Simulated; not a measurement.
# Ir4O8Zn2, LDA: a self-consistent calculation at fixed positions

Program: an electronic-structure code (development build), plane waves with its own PAW datasets. The cell is a known structure type with other elements put in, at an estimated volume. It was generated, and needn't be a real material.

## Input

Lengths are in Å, energies in eV and positions fractional. Keys for the starting density, mixing and convergence are left out.

```yaml
crystal:
  lattice:
    - [0.0, 4.339846, 4.339846]
    - [4.339846, 0.0, 4.339846]
    - [4.339846, 4.339846, 0.0]
  atoms:
    - { symbol: Ir, position: [0.625, 0.625, 0.625] }
    - { symbol: Ir, position: [0.125, 0.625, 0.625] }
    - { symbol: Ir, position: [0.625, 0.625, 0.125] }
    - { symbol: Ir, position: [0.625, 0.125, 0.625] }
    - { symbol: O, position: [0.38, 0.38, 0.38] }
    - { symbol: O, position: [0.39, 0.87, 0.87] }
    - { symbol: O, position: [0.38, 0.38, 0.86] }
    - { symbol: O, position: [0.87, 0.39, 0.87] }
    - { symbol: O, position: [0.86, 0.38, 0.38] }
    - { symbol: O, position: [0.87, 0.87, 0.87] }
    - { symbol: O, position: [0.38, 0.86, 0.38] }
    - { symbol: O, position: [0.87, 0.87, 0.39] }
    - { symbol: Zn, position: [0.0, 0.0, 0.0] }
    - { symbol: Zn, position: [0.25, 0.25, 0.25] }
kpoints:
  mp_grid: { grid: [4, 4, 4], shift: [0.0, 0.0, 0.0] }
magnetization:
  spin_polarized: false
scf:
  occupations: { method: fermi_dirac }
  lower_state_search: "off"
hamiltonian:
  pseudopotentials: { kind: paw }
  xc: lda
basis:
  ecutwfc: 420
```

## Result

- Free energy: -57576.4583 eV per cell, -4112.6042 eV per atom (its zero depends on the PAW datasets)
- Energy extrapolated to zero smearing: -57576.4388 eV per cell
- Valence electrons: 140
- k-points at the start of the run: 8
- Spin: not polarised

Electrons near each atom are the smooth valence density's integral over a sphere (radii in Å: Ir 1.40, O 0.95, Zn 1.40). The spheres may overlap, only waves up to 11 Å⁻¹ are summed, and the values aren't ionic charges.

| Atom | Electrons |
|---|---|
| Ir 1 | 16.08 |
| Ir 2 | 16.08 |
| Ir 3 | 16.08 |
| Ir 4 | 16.08 |
| O 5 | 5.63 |
| O 6 | 5.63 |
| O 7 | 5.63 |
| O 8 | 5.63 |
| O 9 | 5.63 |
| O 10 | 5.63 |
| O 11 | 5.63 |
| O 12 | 5.63 |
| Zn 13 | 11.88 |
| Zn 14 | 11.88 |

Long-wave Fourier components of the smooth valence density, as its integral over the cell times exp(-iG·r), in electrons:

| h k l | d, Å | Re | Im |
|---|---|---|---|
| 0 0 1 | 5.011 | -10.6 | 10.6 |
| 0 1 0 | 5.011 | -10.6 | 10.6 |
| 1 0 0 | 5.011 | -10.6 | 10.6 |
| 1 1 1 | 5.011 | -10.6 | -10.6 |
| 0 1 -1 | 3.069 | 17.1 | 0.00 |
| 1 0 -1 | 3.069 | 17.1 | 0.00 |
| 1 1 2 | 3.069 | 17.1 | 0.00 |
| 1 2 1 | 3.069 | 17.1 | 0.00 |
| 1 -1 0 | 3.069 | 17.1 | 0.00 |
| 2 1 1 | 3.069 | 17.1 | 0.00 |
| 0 1 2 | 2.617 | 19.6 | 19.6 |
| 0 2 1 | 2.617 | 19.6 | 19.6 |
| 1 0 2 | 2.617 | 19.6 | 19.6 |
| 1 1 -1 | 2.617 | 19.6 | -19.6 |

This state isn't known to be the ground state.
